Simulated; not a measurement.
# PbVO3, revPBE0: a self-consistent calculation at fixed positions

Program: an electronic-structure code (development build), plane waves with its own PAW datasets. The cell matches entry 4004042 of the Crystallography Open Database, at 1.021 times its volume per atom.

## Input

Lengths are in Å, energies in eV and positions fractional. Keys for the starting density, mixing and convergence are left out.

```yaml
crystal:
  lattice:
    - [3.830673, 0.0, 0.0]
    - [0.0, 3.830673, 0.0]
    - [0.0, 0.0, 4.709704]
  atoms:
    - { symbol: Pb, position: [0.0, 0.0, 0.0] }
    - { symbol: V, position: [0.5, 0.5, 0.5668], spin: 2.0 }
    - { symbol: O, position: [0.5, 0.5, 0.2102] }
    - { symbol: O, position: [0.5, 0.0, 0.6889] }
    - { symbol: O, position: [0.0, 0.5, 0.6889] }
kpoints:
  mp_grid: { grid: [5, 5, 4], shift: [0, 0, 0] }
magnetization:
  spin_polarized: true
scf:
  occupations: { method: fermi_dirac }
hamiltonian:
  pseudopotentials: { kind: paw }
  xc: revpbe0
basis:
  ecutwfc: 420
```

## Result

- Free energy: -16535.9233 eV per cell, -3307.1847 eV per atom (its zero depends on the PAW datasets)
- Energy extrapolated to zero smearing: -16535.9233 eV per cell
- Valence electrons: 45
- k-points at the start of the run: 18
- Spin: collinear
- Total spin moment of the cell: about 1.0 μB

Electrons near each atom are the smooth valence density's integral over a sphere (radii in Å: Pb 1.40, V 1.40, O 0.95). The spheres may overlap, only waves up to 11 Å⁻¹ are summed, and the values aren't ionic charges. The spin moments are the program's own, from other spheres that don't overlap.

| Atom | Electrons | Spin moment, μB |
|---|---|---|
| Pb 1 | 11.87 | 0.00 |
| V 2 | 13.21 | 0.74 |
| O 3 | 5.72 | -0.09 |
| O 4 | 5.74 | 0.01 |
| O 5 | 5.74 | 0.01 |

Long-wave Fourier components of the smooth valence density, as its integral over the cell times exp(-iG·r), in electrons:

| h k l | d, Å | Re | Im |
|---|---|---|---|
| 0 0 1 | 4.710 | -1.85 | 8.98 |
| 0 1 0 | 3.831 | -5.24 | 0.00 |
| 1 0 0 | 3.831 | -5.24 | 0.00 |
| 0 1 1 | 2.972 | 13.7 | 1.02 |
| 0 1 -1 | 2.972 | 13.7 | -1.02 |
| 1 0 1 | 2.972 | 13.7 | 1.02 |
| 1 0 -1 | 2.972 | 13.7 | -1.02 |
| 1 1 0 | 2.709 | 9.95 | 0.00 |
| 1 -1 0 | 2.709 | 9.95 | 0.00 |
| 0 0 2 | 2.355 | 1.50 | -12.1 |
| 1 1 1 | 2.348 | 3.13 | -7.82 |
| 1 1 -1 | 2.348 | 3.13 | 7.82 |
| 1 -1 1 | 2.348 | 3.13 | -7.82 |
| 1 -1 -1 | 2.348 | 3.13 | 7.82 |

This state isn't known to be the ground state. A hybrid can settle in a wrong state on a partly filled d or f shell, so these values are doubtful.
